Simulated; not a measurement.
# Cr3O7K, a composed functional: a self-consistent calculation at fixed positions

Program: an electronic-structure code (development build), plane waves with its own PAW datasets. The cell is a crystal's, with a point defect. It was generated, and needn't be a real material.

## Input

Lengths are in Å, energies in eV and positions fractional. Keys for the starting density, mixing and convergence are left out.

```yaml
crystal:
  lattice:
    - [4.337507, 2.768409, 0.000308]
    - [4.337701, -2.768713, 0.00036]
    - [0.674332, 4.9e-05, -7.71383]
  atoms:
    - { symbol: Cr, position: [0.613428, 0.60237, 0.705937] }
    - { symbol: Cr, position: [0.383844, 0.347277, 0.28388] }
    - { symbol: O, position: [0.238463, 0.221833, 0.458954] }
    - { symbol: Cr, position: [0.006, 0.00662, 0.503121] }
    - { symbol: K, position: [0.987005, 0.017352, 0.990368] }
    - { symbol: O, position: [0.283551, 0.757634, 0.692853] }
    - { symbol: O, position: [0.224946, 0.736657, 0.315274] }
    - { symbol: O, position: [0.735223, 0.218815, 0.309381] }
    - { symbol: O, position: [0.737767, 0.277083, 0.682028] }
    - { symbol: O, position: [0.694369, 0.68615, 0.910685] }
    - { symbol: O, position: [0.339859, 0.299282, 0.086439] }
kpoints:
  mp_grid: { grid: [4, 4, 3], shift: [0.0, 0.0, 0.0] }
magnetization:
  spin_polarized: false
scf:
  occupations: { method: gaussian, width: 0.0435 }
  lower_state_search: "off"
hamiltonian:
  pseudopotentials: { kind: paw }
  xc: { exchange: { rpbe: 0.87, rpw86: 0.13 }, correlation: lda }
basis:
  ecutwfc: 420
```

## Result

- Free energy: -15838.6777 eV per cell, -1439.8798 eV per atom (its zero depends on the PAW datasets)
- Energy extrapolated to zero smearing: -15838.6719 eV per cell
- Valence electrons: 93
- k-points at the start of the run: 26
- Spin: not polarised

Electrons near each atom are the smooth valence density's integral over a sphere (radii in Å: Cr 1.40, O 0.95, K 1.40). The spheres may overlap, only waves up to 11 Å⁻¹ are summed, and the values aren't ionic charges.

| Atom | Electrons |
|---|---|
| Cr 1 | 16.23 |
| Cr 2 | 16.00 |
| O 3 | 5.70 |
| Cr 4 | 13.48 |
| K 5 | 7.83 |
| O 6 | 5.87 |
| O 7 | 5.62 |
| O 8 | 5.73 |
| O 9 | 5.90 |
| O 10 | 5.53 |
| O 11 | 5.68 |

Long-wave Fourier components of the smooth valence density, as its integral over the cell times exp(-iG·r), in electrons:

| h k l | d, Å | Re | Im |
|---|---|---|---|
| 0 0 1 | 7.714 | -15.6 | -0.90 |
| 0 1 0 | 4.662 | -0.38 | -8.95 |
| 1 0 0 | 4.662 | -4.48 | -4.75 |
| 1 1 0 | 4.321 | 26.7 | -0.89 |
| 0 1 1 | 4.076 | -26.1 | 1.46 |
| 1 0 1 | 4.076 | -24.3 | 5.04 |
| 1 1 1 | 3.918 | 14.3 | 7.53 |
| 0 1 -1 | 3.910 | 16.3 | 7.98 |
| 1 0 -1 | 3.910 | 15.1 | 6.47 |
| 0 0 2 | 3.857 | -7.27 | 1.84 |
| 1 1 -1 | 3.637 | -40.3 | -2.42 |
| 0 1 2 | 3.043 | 24.8 | -0.48 |
| 1 0 2 | 3.043 | 27.3 | -0.16 |
| 1 1 2 | 3.010 | -10.2 | -6.71 |

This state isn't known to be the ground state.
